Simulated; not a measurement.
# Tl2Au2P2S6, r2SCAN: a self-consistent calculation at fixed positions

Program: an electronic-structure code (development build), plane waves with its own PAW datasets. The cell is disordered. It was generated, and needn't be a real material.

## Input

Lengths are in Å, energies in eV and positions fractional. Keys for the starting density, mixing and convergence are left out.

```yaml
crystal:
  lattice:
    - [6.838642, 0.014434, -0.659387]
    - [0.272569, 6.914867, 0.845791]
    - [0.010553, 0.653005, 6.722152]
  atoms:
    - { symbol: Tl, position: [0.411835, 0.952474, 0.115804] }
    - { symbol: Tl, position: [0.128594, 0.385042, 0.875748] }
    - { symbol: Au, position: [0.771651, 0.53014, 0.507609] }
    - { symbol: Au, position: [0.105318, 0.849271, 0.473522] }
    - { symbol: P, position: [0.037818, 0.808426, 0.921482] }
    - { symbol: P, position: [0.693653, 0.271018, 0.935601] }
    - { symbol: S, position: [0.486466, 0.333896, 0.258892] }
    - { symbol: S, position: [0.402154, 0.181597, 0.653058] }
    - { symbol: S, position: [0.960413, 0.264694, 0.280431] }
    - { symbol: S, position: [0.800168, 0.085523, 0.631794] }
    - { symbol: S, position: [0.519753, 0.800568, 0.664135] }
    - { symbol: S, position: [0.699514, 0.632319, 0.049889] }
kpoints:
  mp_grid: { grid: [3, 3, 3], shift: [0.5, 0.0, 0.5] }
magnetization:
  spin_polarized: false
scf:
  occupations: { method: fermi_dirac }
  lower_state_search: "off"
hamiltonian:
  pseudopotentials: { kind: paw }
  xc: r2scan
basis:
  ecutwfc: 500
```

## Result

- Free energy: -56187.4673 eV per cell, -4682.2889 eV per atom (its zero depends on the PAW datasets)
- Energy extrapolated to zero smearing: -56187.3341 eV per cell
- Valence electrons: 110
- k-points at the start of the run: 14
- Spin: not polarised

Electrons near each atom are the smooth valence density's integral over a sphere (radii in Å: Tl 1.40, Au 1.40, P 1.39, S 1.32). The spheres may overlap, only waves up to 11 Å⁻¹ are summed, and the values aren't ionic charges.

| Atom | Electrons |
|---|---|
| Tl 1 | 11.15 |
| Tl 2 | 11.13 |
| Au 3 | 17.54 |
| Au 4 | 17.55 |
| P 5 | 3.85 |
| P 6 | 3.85 |
| S 7 | 4.97 |
| S 8 | 4.96 |
| S 9 | 4.94 |
| S 10 | 4.90 |
| S 11 | 4.89 |
| S 12 | 4.91 |

Long-wave Fourier components of the smooth valence density, as its integral over the cell times exp(-iG·r), in electrons:

| h k l | d, Å | Re | Im |
|---|---|---|---|
| 1 0 0 | 6.831 | 7.25 | 3.37 |
| 0 1 0 | 6.797 | -2.02 | 4.69 |
| 0 0 1 | 6.559 | -15.9 | 2.38 |
| 0 1 1 | 5.345 | 4.46 | -17.3 |
| 1 0 -1 | 4.994 | -11.4 | -15.3 |
| 1 1 0 | 4.946 | -3.29 | -16.6 |
| 1 -1 0 | 4.700 | -7.97 | -25.2 |
| 1 0 1 | 4.506 | -13.2 | -6.03 |
| 1 -1 -1 | 4.301 | 5.70 | 23.8 |
| 0 1 -1 | 4.272 | -0.42 | -7.53 |
| 1 1 1 | 4.124 | -23.9 | -2.60 |
| 1 1 -1 | 3.795 | -10.3 | 10.4 |
| 1 -1 1 | 3.471 | -13.7 | 25.9 |
| 2 0 0 | 3.416 | -1.08 | -8.06 |

This state isn't known to be the ground state.
